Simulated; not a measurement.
# CuCrO2, r2SCAN: a self-consistent calculation at fixed positions

Program: an electronic-structure code (development build), plane waves with its own PAW datasets. The cell is a known structure type with other elements put in, then strained and with its atoms displaced. It was generated, and needn't be a real material.

## Input

Lengths are in Å, energies in eV and positions fractional. Keys for the starting density, mixing and convergence are left out.

```yaml
crystal:
  lattice:
    - [0.673104, -2.779703, -0.002569]
    - [0.680008, -1.30593, -2.39903]
    - [5.432821, 2.837089, 0.020223]
  atoms:
    - { symbol: Cu, position: [0.023116, 0.95551, 0.979979], spin: 1.0 }
    - { symbol: Cr, position: [0.015819, 0.514796, 0.509044], spin: -3.0 }
    - { symbol: O, position: [0.215987, 0.87474, 0.349572] }
    - { symbol: O, position: [0.680764, 0.212523, 0.672913] }
kpoints:
  mp_grid: { grid: [7, 7, 3], shift: [0.5, 0.5, 0.5] }
magnetization:
  spin_polarized: true
scf:
  occupations: { method: fermi_dirac, width: 0.0278 }
hamiltonian:
  pseudopotentials: { kind: paw }
  xc: r2scan
basis:
  ecutwfc: 500
```

## Result

- Free energy: -11151.1343 eV per cell, -2787.7836 eV per atom (its zero depends on the PAW datasets)
- Energy extrapolated to zero smearing: -11151.1343 eV per cell
- Valence electrons: 45
- k-points at the start of the run: 74
- Spin: collinear
- Total spin moment of the cell: about -3.0 μB

Electrons near each atom are the smooth valence density's integral over a sphere (radii in Å: Cu 1.40, Cr 1.40, O 0.95). The spheres may overlap, only waves up to 11 Å⁻¹ are summed, and the values aren't ionic charges. The spin moments are the program's own, from other spheres that don't overlap.

| Atom | Electrons | Spin moment, μB |
|---|---|---|
| Cu 1 | 18.58 | -0.04 |
| Cr 2 | 15.42 | -2.03 |
| O 3 | 5.86 | -0.04 |
| O 4 | 5.97 | -0.05 |

Long-wave Fourier components of the smooth valence density, as the integral over the cell of the density times exp(-iG·r), in electrons:

| h k l | d, Å | Re | Im |
|---|---|---|---|
| 0 0 1 | 5.887 | -0.79 | 3.29 |
| 0 0 2 | 2.943 | 19.2 | 3.14 |
| 1 0 -1 | 2.442 | 11.0 | -0.46 |
| 1 1 0 | 2.439 | 11.3 | 3.61 |
| 0 1 0 | 2.399 | 8.07 | 3.28 |
| 1 1 -1 | 2.376 | 21.1 | -0.89 |
| 1 0 0 | 2.365 | 19.7 | -2.85 |
| 0 1 1 | 2.341 | 22.8 | 2.64 |
| 1 0 -2 | 2.160 | 13.3 | -7.16 |
| 1 1 1 | 2.148 | 12.4 | 1.46 |
| 0 1 -1 | 2.118 | 12.4 | 2.89 |
| 1 1 -2 | 2.024 | -0.64 | -1.89 |
| 1 0 1 | 2.010 | 0.24 | -0.41 |
| 0 1 2 | 2.005 | -2.31 | 9.67 |

This state isn't known to be the ground state.
